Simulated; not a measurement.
# SnNiLa, a composed functional: a self-consistent calculation at fixed positions

Program: an electronic-structure code (development build), plane waves with its own PAW datasets. The cell is a known structure type with other elements put in, at an estimated volume. It was generated, and needn't be a real material.

## Input

Lengths are in Å, energies in eV and positions fractional. Keys for the starting density, mixing and convergence are left out.

```yaml
crystal:
  lattice:
    - [0.0, 3.349389, 3.349389]
    - [3.349389, 0.0, 3.349389]
    - [3.349389, 3.349389, 0.0]
  atoms:
    - { symbol: Sn, position: [0.0, 0.0, 0.0] }
    - { symbol: Ni, position: [0.25, 0.25, 0.25] }
    - { symbol: La, position: [0.5, 0.5, 0.5] }
kpoints:
  mp_grid: { grid: [5, 5, 5], shift: [0.0, 0.0, 0.0] }
magnetization:
  spin_polarized: false
scf:
  occupations: { method: fermi_dirac }
  lower_state_search: "off"
hamiltonian:
  pseudopotentials: { kind: paw }
  xc:
    exchange: { pbe: { weight: 1.0, kappa: 0.726, mu: 0.176 } }
    correlation: pbe
basis:
  ecutwfc: 420
```

## Result

- Free energy: -18013.3111 eV per cell, -6004.4370 eV per atom (its zero depends on the PAW datasets)
- Energy extrapolated to zero smearing: -18013.2382 eV per cell
- Valence electrons: 43
- k-points at the start of the run: 10
- Spin: not polarised

Electrons near each atom are the smooth valence density's integral over a sphere (radii in Å: Sn 1.40, Ni 1.38, La 1.40). The spheres may overlap, only waves up to 11 Å⁻¹ are summed, and the values aren't ionic charges.

| Atom | Electrons |
|---|---|
| Sn 1 | 12.29 |
| Ni 2 | 17.53 |
| La 3 | 8.28 |

Long-wave Fourier components of the smooth valence density, as the integral over the cell of the density times exp(-iG·r), in electrons:

| h k l | d, Å | Re | Im |
|---|---|---|---|
| 0 0 1 | 3.868 | 4.12 | -15.1 |
| 0 1 0 | 3.868 | 4.12 | -15.1 |
| 1 0 0 | 3.868 | 4.12 | -15.1 |
| 1 1 1 | 3.868 | 4.12 | 15.1 |
| 0 1 1 | 3.349 | -0.67 | 0.00 |
| 1 0 1 | 3.349 | -0.67 | 0.00 |
| 1 1 0 | 3.349 | -0.67 | 0.00 |
| 1 2 1 | 2.368 | 20.7 | 0.00 |
| 2 1 1 | 2.368 | 20.7 | 0.00 |
| 0 1 -1 | 2.368 | 20.7 | 0.00 |
| 1 0 -1 | 2.368 | 20.7 | 0.00 |
| 1 1 2 | 2.368 | 20.7 | 0.00 |
| 1 -1 0 | 2.368 | 20.7 | 0.00 |
| 0 1 2 | 2.020 | 3.77 | 10.5 |

This state isn't known to be the ground state. Spin polarisation was switched off, and a magnetic state may lie much lower.
